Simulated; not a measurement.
# TiRb2Cl6, PBE +U: a self-consistent calculation at fixed positions

Program: an electronic-structure code (development build), plane waves with its own PAW datasets. The cell is a slab in vacuum. It was generated, and needn't be a real material.

## Input

Lengths are in Å, energies in eV and positions fractional. Keys for the starting density, mixing and convergence are left out.

```yaml
crystal:
  lattice:
    - [6.875834, 0.0, 0.0]
    - [3.645518, 6.158319, 0.0]
    - [0.0, 0.0, 20.00147205]
  atoms:
    - { symbol: Ti, position: [0.149377, 0.15368, 0.49950422] }
    - { symbol: Rb, position: [0.490497, 0.550701, 0.57503128] }
    - { symbol: Rb, position: [0.852079, 0.822292, 0.43327964] }
    - { symbol: Cl, position: [0.999032, 0.496362, 0.5667182] }
    - { symbol: Cl, position: [0.464063, 0.978128, 0.56593199] }
    - { symbol: Cl, position: [0.378117, 0.822776, 0.45009965] }
    - { symbol: Cl, position: [0.873277, 0.27711, 0.44050278] }
    - { symbol: Cl, position: [0.306951, 0.314483, 0.42496872] }
    - { symbol: Cl, position: [0.97689, 0.989472, 0.57472828] }
kpoints:
  mp_grid: { grid: [3, 3, 1], shift: [0.5, 0.0, 0.0] }
magnetization:
  spin_polarized: true
  magnetic_field: -9.71
scf:
  occupations: { method: fermi_dirac }
hamiltonian:
  pseudopotentials: { kind: paw }
  xc: pbe
  hubbard:
    projectors: all-electron-ortho-atomic
    sites: [{ species: Ti, l: d, u_eff: 3.15 }]
efield:
  axis: 3
  dipole_correction: true
  amplitude: -0.089
basis:
  ecutwfc: 420
```

## Result

- Free energy: -15523.1095 eV per cell, -1724.7899 eV per atom (its zero depends on the PAW datasets)
- Energy extrapolated to zero smearing: -15523.1095 eV per cell
- Valence electrons: 72
- k-points at the start of the run: 5
- Spin: collinear, with every site's spin moment under 0.01 μB

Electrons near each atom are the smooth valence density's integral over a sphere (radii in Å: Ti 1.40, Rb 1.40, Cl 1.28). The spheres may overlap, only waves up to 11 Å⁻¹ are summed, and the values aren't ionic charges.

| Atom | Electrons |
|---|---|
| Ti 1 | 11.26 |
| Rb 2 | 7.47 |
| Rb 3 | 7.44 |
| Cl 4 | 6.20 |
| Cl 5 | 6.29 |
| Cl 6 | 6.30 |
| Cl 7 | 6.40 |
| Cl 8 | 6.22 |
| Cl 9 | 6.20 |

Eigenvalues of the Hubbard occupation matrices (spin up; spin down):

- Ti 1 3d: 0.12 0.18 0.18 0.33 0.39; 0.12 0.18 0.18 0.33 0.39

Long-wave Fourier components of the smooth valence density, as its integral over the cell times exp(-iG·r), in electrons:

| h k l | d, Å | Re | Im |
|---|---|---|---|
| 0 0 1 | 20.002 | -65.6 | 1.38 |
| 0 0 2 | 10.001 | 48.5 | -2.00 |
| 0 0 3 | 6.667 | -26.0 | 1.47 |
| 0 1 0 | 6.158 | 7.44 | -4.74 |
| 1 1 0 | 6.089 | -4.57 | -12.5 |
| 1 0 0 | 5.917 | 6.97 | -8.97 |
| 0 1 1 | 5.886 | -9.25 | 3.87 |
| 0 1 -1 | 5.886 | -5.45 | 5.74 |
| 1 1 1 | 5.825 | 6.46 | 14.9 |
| 1 1 -1 | 5.825 | 2.43 | 10.0 |
| 1 0 1 | 5.674 | -6.54 | 7.50 |
| 1 0 -1 | 5.674 | -6.96 | 9.94 |
| 0 1 2 | 5.244 | 10.2 | -3.25 |
| 0 1 -2 | 5.244 | 3.97 | -6.73 |

This state isn't known to be the ground state.
